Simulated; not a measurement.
# Zn2Er2, PBE: a self-consistent calculation at fixed positions

Program: an electronic-structure code (development build), plane waves with its own PAW datasets. The cell is disordered. It was generated, and needn't be a real material.

## Input

Lengths are in Å, energies in eV and positions fractional. Keys for the starting density, mixing and convergence are left out.

```yaml
crystal:
  lattice:
    - [4.807498, -0.247503, 0.32502]
    - [0.611804, 4.204082, -0.630401]
    - [-0.112393, 0.260816, 4.454154]
  atoms:
    - { symbol: Zn, position: [0.11115, 0.504469, 0.846118] }
    - { symbol: Zn, position: [0.562722, 0.843735, 0.884013] }
    - { symbol: Er, position: [0.685289, 0.446074, 0.339541] }
    - { symbol: Er, position: [0.202385, 0.979869, 0.412212] }
kpoints:
  mp_grid: { grid: [4, 4, 4], shift: [0.0, 0.5, 0.0] }
magnetization:
  spin_polarized: false
scf:
  occupations: { method: fermi_dirac }
  lower_state_search: "off"
hamiltonian:
  pseudopotentials: { kind: paw }
  xc: pbe
basis:
  ecutwfc: 420
```

## Result

- Free energy: -30810.4499 eV per cell, -7702.6125 eV per atom (its zero depends on the PAW datasets)
- Energy extrapolated to zero smearing: -30809.9309 eV per cell
- Valence electrons: 68
- k-points at the start of the run: 32
- Spin: not polarised

Electrons near each atom are the smooth valence density's integral over a sphere (radii in Å: Zn 1.40, Er 1.40). The spheres may overlap, only waves up to 11 Å⁻¹ are summed, and the values aren't ionic charges.

| Atom | Electrons |
|---|---|
| Zn 1 | 11.22 |
| Zn 2 | 11.29 |
| Er 3 | 20.08 |
| Er 4 | 20.10 |

Long-wave Fourier components of the smooth valence density, as its integral over the cell times exp(-iG·r), in electrons:

| h k l | d, Å | Re | Im |
|---|---|---|---|
| 1 0 0 | 4.803 | -3.47 | -3.34 |
| 0 0 1 | 4.439 | -11.4 | -9.33 |
| 0 1 0 | 4.261 | -3.56 | 4.95 |
| 1 0 1 | 3.339 | 3.84 | 7.30 |
| 1 1 0 | 3.333 | 2.74 | -24.5 |
| 0 1 -1 | 3.234 | 1.78 | 6.39 |
| 1 0 -1 | 3.186 | -9.36 | 1.34 |
| 1 -1 0 | 3.059 | -4.86 | -15.4 |
| 0 1 1 | 2.936 | -14.0 | 6.48 |
| 1 1 -1 | 2.722 | -1.63 | 35.6 |
| 1 -1 1 | 2.645 | -34.2 | 18.7 |
| 1 1 1 | 2.612 | -33.3 | -4.30 |
| 1 -1 -1 | 2.410 | 18.8 | 32.3 |
| 2 0 0 | 2.402 | -12.3 | -28.3 |

This state isn't known to be the ground state.
